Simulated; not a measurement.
# Mg6Sn4, PBE: a self-consistent calculation at fixed positions

Program: an electronic-structure code (development build), plane waves with its own PAW datasets. The cell is a known structure type with other elements put in, at an estimated volume. It was generated, and needn't be a real material.

## Input

Lengths are in Å, energies in eV and positions fractional. Keys for the starting density, mixing and convergence are left out.

```yaml
crystal:
  lattice:
    - [6.240878, 0.0, 0.0]
    - [0.0, 6.240878, 0.0]
    - [0.0, 0.0, 6.240878]
  atoms:
    - { symbol: Mg, position: [0.0, 0.5, 0.5] }
    - { symbol: Mg, position: [0.0, 0.5, 0.0] }
    - { symbol: Mg, position: [0.5, 0.0, 0.5] }
    - { symbol: Mg, position: [0.0, 0.0, 0.5] }
    - { symbol: Mg, position: [0.5, 0.0, 0.0] }
    - { symbol: Mg, position: [0.5, 0.5, 0.0] }
    - { symbol: Sn, position: [0.25, 0.25, 0.25] }
    - { symbol: Sn, position: [0.25, 0.75, 0.75] }
    - { symbol: Sn, position: [0.75, 0.75, 0.25] }
    - { symbol: Sn, position: [0.75, 0.25, 0.75] }
kpoints:
  mp_grid: { grid: [3, 3, 3], shift: [0.5, 0.5, 0.5] }
magnetization:
  spin_polarized: false
scf:
  occupations: { method: fermi_dirac, width: 0.0308 }
  lower_state_search: "off"
hamiltonian:
  pseudopotentials: { kind: paw }
  xc: pbe
basis:
  ecutwfc: 420
```

## Result

- Free energy: -35637.2103 eV per cell, -3563.7210 eV per atom (its zero depends on the PAW datasets)
- Energy extrapolated to zero smearing: -35637.2019 eV per cell
- Valence electrons: 116
- k-points at the start of the run: 4
- Spin: not polarised

Electrons near each atom are the smooth valence density's integral over a sphere (radii in Å: Mg 1.40, Sn 1.40). The spheres may overlap, only waves up to 11 Å⁻¹ are summed, and the values aren't ionic charges.

| Atom | Electrons |
|---|---|
| Mg 1 | 9.14 |
| Mg 2 | 9.14 |
| Mg 3 | 9.14 |
| Mg 4 | 9.14 |
| Mg 5 | 9.14 |
| Mg 6 | 9.14 |
| Sn 7 | 12.50 |
| Sn 8 | 12.50 |
| Sn 9 | 12.50 |
| Sn 10 | 12.50 |

Long-wave Fourier components of the smooth valence density, as its integral over the cell times exp(-iG·r), in electrons:

| h k l | d, Å | Re | Im |
|---|---|---|---|
| 0 1 1 | 4.413 | -16.4 | 0.00 |
| 0 1 -1 | 4.413 | -16.4 | 0.00 |
| 1 0 1 | 4.413 | -16.4 | 0.00 |
| 1 0 -1 | 4.413 | -16.4 | 0.00 |
| 1 1 0 | 4.413 | -16.4 | 0.00 |
| 1 -1 0 | 4.413 | -16.4 | 0.00 |
| 1 1 1 | 3.603 | 0.00 | 37.8 |
| 1 1 -1 | 3.603 | 0.00 | -37.8 |
| 1 -1 1 | 3.603 | 0.00 | -37.8 |
| 1 -1 -1 | 3.603 | 0.00 | 37.8 |
| 0 0 2 | 3.120 | 9.43 | 0.00 |
| 0 2 0 | 3.120 | 9.43 | 0.00 |
| 2 0 0 | 3.120 | 9.43 | 0.00 |
| 1 1 2 | 2.548 | -12.9 | 0.00 |

This state isn't known to be the ground state.
